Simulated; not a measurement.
# Al2W2O8, PBE: a self-consistent calculation at fixed positions

Program: an electronic-structure code (development build), plane waves with its own PAW datasets. The cell is a slab in vacuum. It was generated, and needn't be a real material.

## Input

Lengths are in Å, energies in eV and positions fractional. Keys for the starting density, mixing and convergence are left out.

```yaml
crystal:
  lattice:
    - [5.508786, 0.0, 0.0]
    - [0.155162, 4.692568, 0.0]
    - [0.0, 0.0, 20.50917604]
  atoms:
    - { symbol: Al, position: [0.554202, 0.537912, 0.56573528] }
    - { symbol: Al, position: [0.838973, 0.511954, 0.4372947] }
    - { symbol: W, position: [0.355944, 0.983953, 0.44538609] }
    - { symbol: W, position: [0.088505, 0.972574, 0.55355936] }
    - { symbol: O, position: [0.282282, 0.701334, 0.59135155] }
    - { symbol: O, position: [0.875252, 0.321748, 0.51944167] }
    - { symbol: O, position: [0.110403, 0.307706, 0.39267254] }
    - { symbol: O, position: [0.571911, 0.725976, 0.47358497] }
    - { symbol: O, position: [0.377143, 0.205618, 0.52409307] }
    - { symbol: O, position: [0.046426, 0.780234, 0.48140227] }
    - { symbol: O, position: [0.770236, 0.869223, 0.60732746] }
    - { symbol: O, position: [0.655412, 0.150928, 0.39637021] }
kpoints:
  mp_grid: { grid: [3, 4, 1], shift: [0.0, 0.5, 0.0] }
magnetization:
  spin_polarized: false
scf:
  occupations: { method: fermi_dirac }
hamiltonian:
  pseudopotentials: { kind: paw }
  xc: pbe
basis:
  ecutwfc: 420
```

## Result

- Free energy: -26383.2546 eV per cell, -2198.6045 eV per atom (its zero depends on the PAW datasets)
- Energy extrapolated to zero smearing: -26383.2428 eV per cell
- Valence electrons: 82
- k-points at the start of the run: 6
- Spin: not polarised

Electrons near each atom are the smooth valence density's integral over a sphere (radii in Å: Al 1.40, W 1.40, O 0.95). The spheres may overlap, only waves up to 11 Å⁻¹ are summed, and the values aren't ionic charges.

| Atom | Electrons |
|---|---|
| Al 1 | 2.63 |
| Al 2 | 2.76 |
| W 3 | 12.95 |
| W 4 | 13.33 |
| O 5 | 5.85 |
| O 6 | 5.68 |
| O 7 | 5.51 |
| O 8 | 5.90 |
| O 9 | 5.75 |
| O 10 | 5.90 |
| O 11 | 5.51 |
| O 12 | 5.51 |

Long-wave Fourier components of the smooth valence density, as its integral over the cell times exp(-iG·r), in electrons:

| h k l | d, Å | Re | Im |
|---|---|---|---|
| 0 0 1 | 20.509 | -73.9 | -0.54 |
| 0 0 2 | 10.255 | 52.7 | 0.55 |
| 0 0 3 | 6.836 | -26.7 | 0.14 |
| 1 0 0 | 5.506 | 3.06 | -10.4 |
| 1 0 1 | 5.317 | -3.12 | 13.6 |
| 1 0 -1 | 5.317 | -2.31 | 6.59 |
| 0 0 4 | 5.127 | 4.86 | -1.16 |
| 1 0 2 | 4.851 | 2.16 | -15.9 |
| 1 0 -2 | 4.851 | 1.61 | -2.41 |
| 0 1 0 | 4.693 | 20.3 | 3.17 |
| 0 1 1 | 4.574 | -27.3 | -2.66 |
| 0 1 -1 | 4.574 | -9.45 | -3.86 |
| 1 0 3 | 4.288 | -0.53 | 16.5 |
| 1 0 -3 | 4.288 | -1.52 | -2.27 |

This state isn't known to be the ground state.
